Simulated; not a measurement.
# Nb3CsO10Sr2, BLYP: a self-consistent calculation at fixed positions

Program: an electronic-structure code (development build), plane waves with its own PAW datasets. The cell is strained, with displaced atoms. It was generated, and needn't be a real material.

## Input

Lengths are in Å, energies in eV and positions fractional. Keys for the starting density, mixing and convergence are left out.

```yaml
crystal:
  lattice:
    - [4.02029981, 0.06387447, 0.02860023]
    - [0.06387447, 4.02762845, 0.08544622]
    - [0.11281419, 0.3370443, 15.95909935]
  atoms:
    - { symbol: Nb, position: [0.01625199, 0.97362359, 0.279041], spin: 1.0 }
    - { symbol: Nb, position: [0.9890137, 0.0345333, 0.71046688], spin: 1.0 }
    - { symbol: Cs, position: [0.53894348, 0.5256341, 0.5022606] }
    - { symbol: Nb, position: [0.00633598, 0.96793992, 0.00602744], spin: 1.0 }
    - { symbol: O, position: [0.97747319, 0.98820489, 0.13757754] }
    - { symbol: O, position: [0.99282242, 0.99049852, 0.8746045] }
    - { symbol: O, position: [0.01779744, 0.50690482, 0.99930403] }
    - { symbol: O, position: [0.50835515, 0.0100124, 0.00052612] }
    - { symbol: Sr, position: [0.53646241, 0.49395446, 0.14477349] }
    - { symbol: Sr, position: [0.47747046, 0.52370716, 0.85903487] }
    - { symbol: O, position: [0.9953995, 0.98359414, 0.39534892] }
    - { symbol: O, position: [0.04146453, 0.02242309, 0.60783584] }
    - { symbol: O, position: [0.00439567, 0.50949363, 0.25780029] }
    - { symbol: O, position: [0.51260357, 0.01788028, 0.26309434] }
    - { symbol: O, position: [0.98533536, 0.47128656, 0.74603248] }
    - { symbol: O, position: [0.4788888, 0.961138, 0.74206799] }
kpoints:
  mp_grid: { grid: [5, 5, 2], shift: [0.5, 0.5, 0.0] }
magnetization:
  spin_polarized: true
scf:
  occupations: { method: fermi_dirac }
hamiltonian:
  pseudopotentials: { kind: paw }
  xc: blyp
basis:
  ecutwfc: 420
```

## Result

- Free energy: -32212.4316 eV per cell, -2013.2770 eV per atom (its zero depends on the PAW datasets)
- Energy extrapolated to zero smearing: -32212.4314 eV per cell
- Valence electrons: 128
- k-points at the start of the run: 26
- Spin: collinear, with every site's spin moment under 0.01 μB

Electrons near each atom are the smooth valence density's integral over a sphere (radii in Å: Nb 1.40, Cs 1.40, O 0.95, Sr 1.40). The spheres may overlap, only waves up to 11 Å⁻¹ are summed, and the values aren't ionic charges.

| Atom | Electrons |
|---|---|
| Nb 1 | 11.88 |
| Nb 2 | 12.45 |
| Cs 3 | 6.68 |
| Nb 4 | 11.80 |
| O 5 | 5.68 |
| O 6 | 5.62 |
| O 7 | 5.78 |
| O 8 | 5.75 |
| Sr 9 | 8.02 |
| Sr 10 | 8.00 |
| O 11 | 5.64 |
| O 12 | 5.87 |
| O 13 | 5.76 |
| O 14 | 5.74 |
| O 15 | 5.75 |
| O 16 | 5.71 |

Long-wave Fourier components of the smooth valence density, as its integral over the cell times exp(-iG·r), in electrons:

| h k l | d, Å | Re | Im |
|---|---|---|---|
| 0 0 1 | 15.947 | 20.0 | -0.87 |
| 0 0 2 | 7.974 | -15.6 | -1.53 |
| 0 0 3 | 5.316 | 13.0 | 1.45 |
| 0 1 0 | 4.023 | 29.0 | 3.19 |
| 1 0 0 | 4.019 | 29.5 | 0.57 |
| 0 0 4 | 3.987 | 24.1 | 1.31 |
| 0 1 1 | 3.941 | 2.96 | 1.39 |
| 1 0 1 | 3.909 | 3.23 | -0.54 |
| 1 0 -1 | 3.885 | -1.06 | 0.84 |
| 0 1 -1 | 3.863 | -2.20 | 2.77 |
| 0 1 2 | 3.654 | -9.38 | 0.93 |
| 1 0 2 | 3.608 | -4.86 | -1.22 |
| 1 0 -2 | 3.570 | -7.86 | 1.41 |
| 0 1 -2 | 3.533 | -2.90 | 3.40 |

This state isn't known to be the ground state.
